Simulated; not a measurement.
# Au2Lu2, r2SCAN: a self-consistent calculation at fixed positions

Program: an electronic-structure code (development build), plane waves with its own PAW datasets. The cell is strained, with displaced atoms. It was generated, and needn't be a real material.

## Input

Lengths are in Å, energies in eV and positions fractional. Keys for the starting density, mixing and convergence are left out.

```yaml
crystal:
  lattice:
    - [3.472442, -0.021209, -3.4372]
    - [0.010532, 3.682395, 0.03174]
    - [3.46954, 0.042272, 3.434298]
  atoms:
    - { symbol: Au, position: [0.936613, 0.998216, 0.998437] }
    - { symbol: Au, position: [0.540201, 0.007843, 0.517678] }
    - { symbol: Lu, position: [0.983246, 0.469329, 0.460057] }
    - { symbol: Lu, position: [0.50457, 0.53177, 0.958022] }
kpoints:
  mp_grid: { grid: [4, 5, 4], shift: [0.0, 0.5, 0.0] }
magnetization:
  spin_polarized: false
scf:
  occupations: { method: fermi_dirac }
  lower_state_search: "off"
hamiltonian:
  pseudopotentials: { kind: paw }
  xc: r2scan
basis:
  ecutwfc: 500
```

## Result

- Free energy: -55817.6018 eV per cell, -13954.4004 eV per atom (its zero depends on the PAW datasets)
- Energy extrapolated to zero smearing: -55817.5622 eV per cell
- Valence electrons: 88
- k-points at the start of the run: 42
- Spin: not polarised

Electrons near each atom are the smooth valence density's integral over a sphere (radii in Å: Au 1.40, Lu 1.40). The spheres may overlap, only waves up to 11 Å⁻¹ are summed, and the values aren't ionic charges.

| Atom | Electrons |
|---|---|
| Au 1 | 18.01 |
| Au 2 | 18.01 |
| Lu 3 | 22.86 |
| Lu 4 | 22.90 |

Long-wave Fourier components of the smooth valence density, as its integral over the cell times exp(-iG·r), in electrons:

| h k l | d, Å | Re | Im |
|---|---|---|---|
| 1 0 0 | 4.886 | -0.84 | 12.9 |
| 0 0 1 | 4.881 | 0.03 | 2.16 |
| 0 1 0 | 3.682 | -9.98 | -0.39 |
| 1 0 1 | 3.471 | -11.0 | -10.3 |
| 1 0 -1 | 3.435 | -10.8 | 11.2 |
| 0 1 1 | 2.963 | -1.47 | 8.32 |
| 1 -1 0 | 2.953 | -0.79 | 11.0 |
| 1 1 0 | 2.928 | -0.12 | -0.88 |
| 0 1 -1 | 2.916 | 1.77 | 5.90 |
| 1 -1 -1 | 2.534 | 48.7 | -3.80 |
| 1 1 1 | 2.533 | 46.4 | 8.60 |
| 1 -1 1 | 2.518 | 47.2 | 9.67 |
| 1 1 -1 | 2.490 | 46.8 | -4.51 |
| 2 0 0 | 2.443 | 44.4 | 4.45 |

This state isn't known to be the ground state.
